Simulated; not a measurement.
# HgO2K2, LDA: a self-consistent calculation at fixed positions

Program: an electronic-structure code (development build), plane waves with its own PAW datasets. The cell is strained, with displaced atoms. It was generated, and needn't be a real material.

## Input

Lengths are in Å, energies in eV and positions fractional. Keys for the starting density, mixing and convergence are left out.

```yaml
crystal:
  lattice:
    - [-0.01173, 3.822114, -0.164141]
    - [4.021488, -0.01173, 0.021823]
    - [1.965982, 2.197757, -7.098514]
  atoms:
    - { symbol: Hg, position: [0.973663, 0.926949, 0.011265] }
    - { symbol: O, position: [0.14475, 0.153736, 0.736503] }
    - { symbol: O, position: [0.854611, 0.830595, 0.273336] }
    - { symbol: K, position: [0.345111, 0.303715, 0.331079] }
    - { symbol: K, position: [0.6053, 0.580572, 0.707177] }
kpoints:
  mp_grid: { grid: [5, 5, 3], shift: [0.5, 0.5, 0.5] }
magnetization:
  spin_polarized: false
scf:
  occupations: { method: fermi_dirac }
  lower_state_search: "off"
hamiltonian:
  pseudopotentials: { kind: paw }
  xc: lda
basis:
  ecutwfc: 420
```

## Result

- Free energy: -17625.4537 eV per cell, -3525.0907 eV per atom (its zero depends on the PAW datasets)
- Energy extrapolated to zero smearing: -17625.4537 eV per cell
- Valence electrons: 50
- k-points at the start of the run: 38
- Spin: not polarised

Electrons near each atom are the smooth valence density's integral over a sphere (radii in Å: Hg 1.40, O 0.95, K 1.40). The spheres may overlap, only waves up to 11 Å⁻¹ are summed, and the values aren't ionic charges.

| Atom | Electrons |
|---|---|
| Hg 1 | 19.09 |
| O 2 | 5.58 |
| O 3 | 5.63 |
| K 4 | 7.86 |
| K 5 | 7.91 |

Long-wave Fourier components of the smooth valence density, as the integral over the cell of the density times exp(-iG·r), in electrons:

| h k l | d, Å | Re | Im |
|---|---|---|---|
| 0 0 1 | 7.008 | 10.7 | -0.49 |
| 0 1 0 | 3.876 | 11.3 | 4.03 |
| 0 1 1 | 3.854 | 16.3 | 4.41 |
| 1 0 1 | 3.760 | 16.8 | 1.01 |
| 1 0 0 | 3.602 | 12.2 | 1.11 |
| 0 0 2 | 3.504 | -3.98 | 0.60 |
| 1 0 2 | 3.084 | 15.9 | -0.14 |
| 0 1 -1 | 3.064 | 11.3 | 10.3 |
| 0 1 2 | 3.032 | 15.5 | 5.25 |
| 1 0 -1 | 2.839 | 12.8 | 4.97 |
| 1 -1 0 | 2.774 | 28.6 | -5.67 |
| 1 1 1 | 2.759 | 26.2 | 9.70 |
| 1 -1 1 | 2.642 | 4.90 | -2.56 |
| 1 1 2 | 2.616 | 5.44 | 3.58 |

This state isn't known to be the ground state.
